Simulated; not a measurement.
# Ca2Au4S4, PBE: a self-consistent calculation at fixed positions

Program: an electronic-structure code (development build), plane waves with its own PAW datasets. The cell is a known structure type with other elements put in, then strained and with its atoms displaced. It was generated, and needn't be a real material.

## Input

Lengths are in Å, energies in eV and positions fractional. Keys for the starting density, mixing and convergence are left out.

```yaml
crystal:
  lattice:
    - [0.00199, 6.315668, 0.033058]
    - [6.220675, 0.00199, -0.030142]
    - [3.141493, 3.125751, -6.160179]
  atoms:
    - { symbol: Ca, position: [0.399455, 0.619003, 0.753798] }
    - { symbol: Ca, position: [0.630696, 0.364875, 0.235914] }
    - { symbol: Au, position: [0.991181, 0.543542, 0.494747] }
    - { symbol: Au, position: [0.494026, 0.999088, 0.009581] }
    - { symbol: Au, position: [0.000738, 0.992628, 0.506102] }
    - { symbol: Au, position: [0.981737, 0.983874, 0.998384] }
    - { symbol: S, position: [0.124921, 0.387474, 0.265421] }
    - { symbol: S, position: [0.388428, 0.140185, 0.703434] }
    - { symbol: S, position: [0.852691, 0.625755, 0.761594] }
    - { symbol: S, position: [0.615523, 0.853575, 0.241286] }
kpoints:
  mp_grid: { grid: [3, 3, 3], shift: [0.0, 0.5, 0.0] }
magnetization:
  spin_polarized: false
scf:
  occupations: { method: fermi_dirac }
  lower_state_search: "off"
hamiltonian:
  pseudopotentials: { kind: paw }
  xc: pbe
basis:
  ecutwfc: 420
```

## Result

- Free energy: -59845.9133 eV per cell, -5984.5913 eV per atom (its zero depends on the PAW datasets)
- Energy extrapolated to zero smearing: -59845.9133 eV per cell
- Valence electrons: 120
- k-points at the start of the run: 14
- Spin: not polarised

Electrons near each atom are the smooth valence density's integral over a sphere (radii in Å: Ca 1.40, Au 1.40, S 1.32). The spheres may overlap, only waves up to 11 Å⁻¹ are summed, and the values aren't ionic charges.

| Atom | Electrons |
|---|---|
| Ca 1 | 8.26 |
| Ca 2 | 8.28 |
| Au 3 | 18.19 |
| Au 4 | 18.08 |
| Au 5 | 18.13 |
| Au 6 | 17.97 |
| S 7 | 5.63 |
| S 8 | 5.34 |
| S 9 | 5.87 |
| S 10 | 5.94 |

Long-wave Fourier components of the smooth valence density, as its integral over the cell times exp(-iG·r), in electrons:

| h k l | d, Å | Re | Im |
|---|---|---|---|
| 0 0 1 | 6.161 | -0.38 | -0.92 |
| 1 0 0 | 5.645 | 19.9 | 3.78 |
| 1 0 1 | 5.596 | -23.3 | 2.28 |
| 0 1 1 | 5.575 | 20.4 | -1.93 |
| 0 1 0 | 5.531 | 21.0 | 6.69 |
| 1 1 1 | 4.433 | 1.67 | 0.59 |
| 1 -1 0 | 4.430 | 2.13 | -6.00 |
| 1 -1 -1 | 3.622 | -1.38 | 0.76 |
| 1 1 0 | 3.599 | -0.75 | 4.95 |
| 1 1 2 | 3.598 | 0.38 | 6.99 |
| 1 -1 1 | 3.573 | 0.00 | 9.17 |
| 1 0 -1 | 3.460 | -33.3 | 1.93 |
| 0 1 2 | 3.443 | 33.5 | 0.39 |
| 1 0 2 | 3.427 | 35.1 | 4.66 |

This state isn't known to be the ground state.
